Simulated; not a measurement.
# Cs4S4Mn2, PBE with spin-orbit coupling: a self-consistent calculation at fixed positions

Program: an electronic-structure code (development build), plane waves with its own PAW datasets. The cell is a known structure type with other elements put in, then strained and with its atoms displaced. It was generated, and needn't be a real material.

## Input

Lengths are in Å, energies in eV and positions fractional. Keys for the starting density, mixing and convergence are left out.

```yaml
crystal:
  lattice:
    - [-0.057249, 0.273213, 6.955807]
    - [7.562789, 0.08533, -0.064024]
    - [3.889586, 6.643899, -3.225004]
  atoms:
    - { symbol: Cs, position: [0.13168, 0.200058, 0.294275] }
    - { symbol: Cs, position: [0.870234, 0.813303, 0.710679] }
    - { symbol: Cs, position: [0.33831, 0.500304, 0.695534] }
    - { symbol: Cs, position: [0.645662, 0.504956, 0.301776] }
    - { symbol: S, position: [0.919744, 0.289914, 0.799897] }
    - { symbol: S, position: [0.094792, 0.71139, 0.193255] }
    - { symbol: S, position: [0.606088, 0.071265, 0.224524] }
    - { symbol: S, position: [0.396851, 0.917467, 0.79243] }
    - { symbol: Mn, position: [0.23811, 0.997565, 0.005236] }
    - { symbol: Mn, position: [0.765987, 0.00238, 0.998784] }
kpoints:
  mp_grid: { grid: [3, 3, 3], shift: [0.0, 0.0, 0.0] }
magnetization:
  noncollinear: true
  spin_orbit: true
scf:
  occupations: { method: methfessel_paxton, width: 0.1098 }
hamiltonian:
  pseudopotentials: { kind: paw_fr }
  xc: pbe
total_charge: 1
basis:
  ecutwfc: 420
```

## Result

- Free energy: -34114.7655 eV per cell, -3411.4766 eV per atom (its zero depends on the PAW datasets)
- Energy extrapolated to zero smearing: -34114.7528 eV per cell
- Valence electrons: 89
- k-points at the start of the run: 14
- Spin: spinor wavefunctions, with every site's spin moment under 0.01 μB

Electrons near each atom are the smooth valence density's integral over a sphere (radii in Å: Cs 1.40, S 1.32, Mn 1.40). The spheres may overlap, only waves up to 11 Å⁻¹ are summed, and the values aren't ionic charges.

| Atom | Electrons |
|---|---|
| Cs 1 | 6.68 |
| Cs 2 | 6.68 |
| Cs 3 | 6.67 |
| Cs 4 | 6.67 |
| S 5 | 5.16 |
| S 6 | 5.17 |
| S 7 | 5.09 |
| S 8 | 5.09 |
| Mn 9 | 13.92 |
| Mn 10 | 13.85 |

Long-wave Fourier components of the smooth valence density, as its integral over the cell times exp(-iG·r), in electrons:

| h k l | d, Å | Re | Im |
|---|---|---|---|
| 0 0 1 | 6.720 | 25.0 | -0.37 |
| 0 1 1 | 6.658 | 24.3 | 0.61 |
| 0 1 0 | 6.522 | 25.1 | 0.37 |
| 1 0 0 | 6.381 | 4.46 | -0.79 |
| 1 0 -1 | 5.969 | 2.13 | -1.14 |
| 1 -1 -1 | 5.158 | 2.44 | -0.26 |
| 1 1 0 | 5.066 | 2.79 | 0.21 |
| 1 1 1 | 4.201 | -0.24 | -0.39 |
| 1 -1 0 | 4.182 | 2.81 | 1.28 |
| 1 -1 -2 | 4.007 | 2.13 | -1.04 |
| 1 0 1 | 3.912 | 4.00 | 0.50 |
| 1 1 -1 | 3.905 | 3.92 | -0.29 |
| 0 1 2 | 3.896 | 30.3 | 0.08 |
| 0 1 -1 | 3.814 | 30.5 | 0.64 |

A later search on this cell and these settings reached a state 507 meV per atom lower, so the state above isn't the ground state.
